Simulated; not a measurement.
# H6La3V2, r2SCAN +U: a self-consistent calculation at fixed positions

Program: an electronic-structure code (development build), plane waves with its own PAW datasets. The cell is a known structure type with other elements put in, at an estimated volume. It was generated, and needn't be a real material.

## Input

Lengths are in Å, energies in eV and positions fractional. Keys for the starting density, mixing and convergence are left out.

```yaml
crystal:
  lattice:
    - [0.0, 3.835048, 0.0]
    - [3.835048, 0.0, 0.0]
    - [1.917524, 1.917524, -9.926441]
  atoms:
    - { symbol: H, position: [0.9129, 0.4129, 0.1742] }
    - { symbol: H, position: [0.4129, 0.9129, 0.1742] }
    - { symbol: H, position: [0.0871, 0.5871, 0.8258] }
    - { symbol: H, position: [0.5871, 0.0871, 0.8258] }
    - { symbol: La, position: [0.0, 0.0, 0.0] }
    - { symbol: V, position: [0.3977, 0.3977, 0.2046] }
    - { symbol: V, position: [0.6023, 0.6023, 0.7954] }
    - { symbol: H, position: [0.3051, 0.3051, 0.3898] }
    - { symbol: H, position: [0.6949, 0.6949, 0.6102] }
    - { symbol: La, position: [0.8195, 0.8195, 0.361] }
    - { symbol: La, position: [0.1805, 0.1805, 0.639] }
kpoints:
  mp_grid: { grid: [5, 5, 2], shift: [0.5, 0.5, 0.5] }
magnetization:
  spin_polarized: false
scf:
  occupations: { method: fermi_dirac, width: 0.0207 }
  lower_state_search: "off"
hamiltonian:
  pseudopotentials: { kind: paw }
  xc: r2scan
  hubbard:
    projectors: all-electron-ortho-atomic
    sites: [{ species: La, l: f, u_eff: 6.1 }]
basis:
  ecutwfc: 500
```

## Result

- Free energy: -24724.8692 eV per cell, -2247.7154 eV per atom (its zero depends on the PAW datasets)
- Energy extrapolated to zero smearing: -24724.8654 eV per cell
- Valence electrons: 65
- k-points at the start of the run: 15
- Spin: not polarised

Electrons near each atom are the smooth valence density's integral over a sphere (radii in Å: H 0.66, La 1.40, V 1.40). The spheres may overlap, only waves up to 11 Å⁻¹ are summed, and the values aren't ionic charges.

| Atom | Electrons |
|---|---|
| H 1 | 0.69 |
| H 2 | 0.69 |
| H 3 | 0.69 |
| H 4 | 0.69 |
| La 5 | 8.24 |
| V 6 | 12.24 |
| V 7 | 12.24 |
| H 8 | 0.67 |
| H 9 | 0.67 |
| La 10 | 8.30 |
| La 11 | 8.30 |

Eigenvalues of the Hubbard occupation matrices (for one spin):

- La 5 4f: 0.00 0.00 0.00 0.00 0.01 0.01 0.01
- La 10 4f: 0.00 0.00 0.00 0.01 0.01 0.01 0.01
- La 11 4f: 0.00 0.00 0.00 0.01 0.01 0.01 0.01

Long-wave Fourier components of the smooth valence density, as its integral over the cell times exp(-iG·r), in electrons:

| h k l | d, Å | Re | Im |
|---|---|---|---|
| 0 0 1 | 9.926 | 4.49 | 0.00 |
| 0 0 2 | 4.963 | -15.4 | 0.00 |
| 0 1 0 | 3.765 | -5.85 | 0.00 |
| 0 1 1 | 3.765 | -5.85 | 0.00 |
| 1 0 0 | 3.765 | -5.85 | 0.00 |
| 1 0 1 | 3.765 | -5.85 | 0.00 |
| 0 1 2 | 3.318 | 3.25 | 0.00 |
| 0 1 -1 | 3.318 | 3.25 | 0.00 |
| 1 0 2 | 3.318 | 3.25 | 0.00 |
| 1 0 -1 | 3.318 | 3.25 | 0.00 |
| 0 0 3 | 3.309 | -2.67 | 0.00 |
| 0 1 3 | 2.759 | 23.2 | 0.00 |
| 0 1 -2 | 2.759 | 23.2 | 0.00 |
| 1 0 3 | 2.759 | 23.2 | 0.00 |

This state isn't known to be the ground state.
